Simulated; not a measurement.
# La2C4B, CAM-B3LYP: a self-consistent calculation at fixed positions

Program: an electronic-structure code (development build), plane waves with its own PAW datasets. The cell is a crystal's, with a point defect. It was generated, and needn't be a real material.

## Input

Lengths are in Å, energies in eV and positions fractional. Keys for the starting density, mixing and convergence are left out.

```yaml
crystal:
  lattice:
    - [-2.061781, 2.063598, 3.433236]
    - [4.185712, -0.004964, 0.040175]
    - [2.051853, 6.251042, -3.475244]
  atoms:
    - { symbol: La, position: [0.992031, 0.983506, 0.000171] }
    - { symbol: La, position: [0.494343, 0.975119, 0.493924] }
    - { symbol: C, position: [0.100856, 0.385041, 0.299654] }
    - { symbol: C, position: [0.614192, 0.353815, 0.781596] }
    - { symbol: C, position: [0.404266, 0.545176, 0.213162] }
    - { symbol: C, position: [0.860818, 0.59489, 0.694336] }
    - { symbol: B, position: [0.583053, 0.331829, 0.051722] }
kpoints:
  mp_grid: { grid: [3, 3, 2], shift: [0, 0, 0] }
magnetization:
  spin_polarized: false
scf:
  occupations: { method: fermi_dirac, width: 0.0214 }
hamiltonian:
  pseudopotentials: { kind: paw }
  xc: cam_b3lyp
basis:
  ecutwfc: 420
```

## Result

The hybrid ran on the mesh above. Its free energy and density were then corrected to a 5×5×3 mesh, by adding the change that a BLYP run showed between the two meshes.

- Free energy: -13707.6064 eV per cell, -1958.2295 eV per atom (its zero depends on the PAW datasets)
- Valence electrons: 41
- k-points at the start of the run: 10
- Spin: not polarised

Electrons near each atom are the smooth valence density's integral over a sphere (radii in Å: La 1.40, C 1.06, B 1.15). The spheres may overlap, only waves up to 11 Å⁻¹ are summed, and the values aren't ionic charges.

| Atom | Electrons |
|---|---|
| La 1 | 8.30 |
| La 2 | 7.99 |
| C 3 | 3.99 |
| C 4 | 4.40 |
| C 5 | 4.01 |
| C 6 | 4.37 |
| B 7 | 2.65 |

Long-wave Fourier components of the smooth valence density, as its integral over the cell times exp(-iG·r), in electrons:

| h k l | d, Å | Re | Im |
|---|---|---|---|
| 0 0 1 | 7.161 | 1.80 | -1.29 |
| 1 0 0 | 4.020 | -1.86 | 1.95 |
| 0 1 1 | 3.618 | -0.95 | -1.14 |
| 0 1 0 | 3.613 | 0.74 | -1.90 |
| 1 -1 0 | 3.592 | 0.79 | -2.30 |
| 0 0 2 | 3.580 | 2.34 | -1.11 |
| 1 -1 -1 | 3.552 | 1.31 | -1.19 |
| 1 0 1 | 3.549 | -0.01 | 1.45 |
| 1 0 -1 | 3.463 | 12.4 | 0.60 |
| 1 -1 1 | 2.953 | 16.4 | -3.11 |
| 0 1 2 | 2.946 | 15.3 | 2.76 |
| 0 1 -1 | 2.938 | 0.59 | -2.18 |
| 1 -1 -2 | 2.886 | 1.62 | 0.76 |
| 1 0 2 | 2.712 | 1.03 | 0.69 |

This state isn't known to be the ground state.
